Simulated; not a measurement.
# Co2Au2F6, r2SCAN +U: a self-consistent calculation at fixed positions

Program: an electronic-structure code (development build), plane waves with its own PAW datasets. The cell is a known structure type with other elements put in, at an estimated volume. It was generated, and needn't be a real material.

## Input

Lengths are in Å, energies in eV and positions fractional. Keys for the starting density, mixing and convergence are left out.

```yaml
crystal:
  lattice:
    - [3.77983672, 0.0, 3.77983672]
    - [0.0, 3.77983672, 0.0]
    - [3.77983672, 0.0, -3.77983672]
  atoms:
    - { symbol: Co, position: [0.0, 0.5, 0.5], spin: 3.0 }
    - { symbol: Co, position: [0.5, 0.5, 0.0], spin: -3.0 }
    - { symbol: Au, position: [0.0, 0.0, 0.0] }
    - { symbol: Au, position: [0.5, 0.0, 0.5] }
    - { symbol: F, position: [0.25, 0.5, 0.25] }
    - { symbol: F, position: [0.75, 0.5, 0.75] }
    - { symbol: F, position: [0.25, 0.5, 0.75] }
    - { symbol: F, position: [0.75, 0.5, 0.25] }
    - { symbol: F, position: [0.0, 0.0, 0.5] }
    - { symbol: F, position: [0.5, 0.0, 0.0] }
kpoints:
  mp_grid: { grid: [4, 5, 4], shift: [0.0, 0.0, 0.0] }
magnetization:
  spin_polarized: true
scf:
  occupations: { method: fermi_dirac }
hamiltonian:
  pseudopotentials: { kind: paw }
  xc: r2scan
  hubbard:
    projectors: all-electron-ortho-atomic
    sites: [{ species: Co, l: d, u_eff: 3.71 }]
basis:
  ecutwfc: 500
```

## Result

- Free energy: -41442.5896 eV per cell, -4144.2590 eV per atom (its zero depends on the PAW datasets)
- Energy extrapolated to zero smearing: -41442.5799 eV per cell
- Valence electrons: 114
- k-points at the start of the run: 42 (the crystal's symmetry wasn't imposed)
- Spin: collinear
- Total spin moment of the cell: about 0.0 μB

Electrons near each atom are the smooth valence density's integral over a sphere (radii in Å: Co 1.39, Au 1.40, F 0.96). The spheres may overlap, only waves up to 11 Å⁻¹ are summed, and the values aren't ionic charges. The spin moments are the program's own, from other spheres that don't overlap.

| Atom | Electrons | Spin moment, μB |
|---|---|---|
| Co 1 | 17.63 | 2.56 |
| Co 2 | 17.63 | -2.56 |
| Au 3 | 17.55 | 0.00 |
| Au 4 | 17.55 | 0.00 |
| F 5 | 6.81 | 0.00 |
| F 6 | 6.81 | 0.00 |
| F 7 | 6.81 | 0.00 |
| F 8 | 6.81 | 0.00 |
| F 9 | 6.81 | 0.06 |
| F 10 | 6.81 | -0.06 |

Long-wave Fourier components of the smooth valence density, as its integral over the cell times exp(-iG·r), in electrons:

| h k l | d, Å | Re | Im |
|---|---|---|---|
| 0 1 0 | 3.780 | -11.7 | 0.00 |
| 1 0 1 | 3.780 | -11.7 | 0.00 |
| 1 0 -1 | 3.780 | -11.7 | 0.00 |
| 0 1 1 | 3.086 | 0.06 | 0.00 |
| 0 1 -1 | 3.086 | -0.06 | 0.00 |
| 0 0 2 | 2.673 | 34.5 | 0.00 |
| 1 1 1 | 2.673 | 34.4 | 0.00 |
| 1 1 -1 | 2.673 | 34.4 | 0.00 |
| 1 -1 1 | 2.673 | 34.4 | 0.00 |
| 1 -1 -1 | 2.673 | 34.4 | 0.00 |
| 2 0 0 | 2.673 | 34.4 | 0.00 |
| 0 1 2 | 2.182 | 22.2 | 0.00 |
| 0 1 -2 | 2.182 | 22.2 | 0.00 |
| 2 1 0 | 2.182 | 22.2 | 0.00 |

This state isn't known to be the ground state.
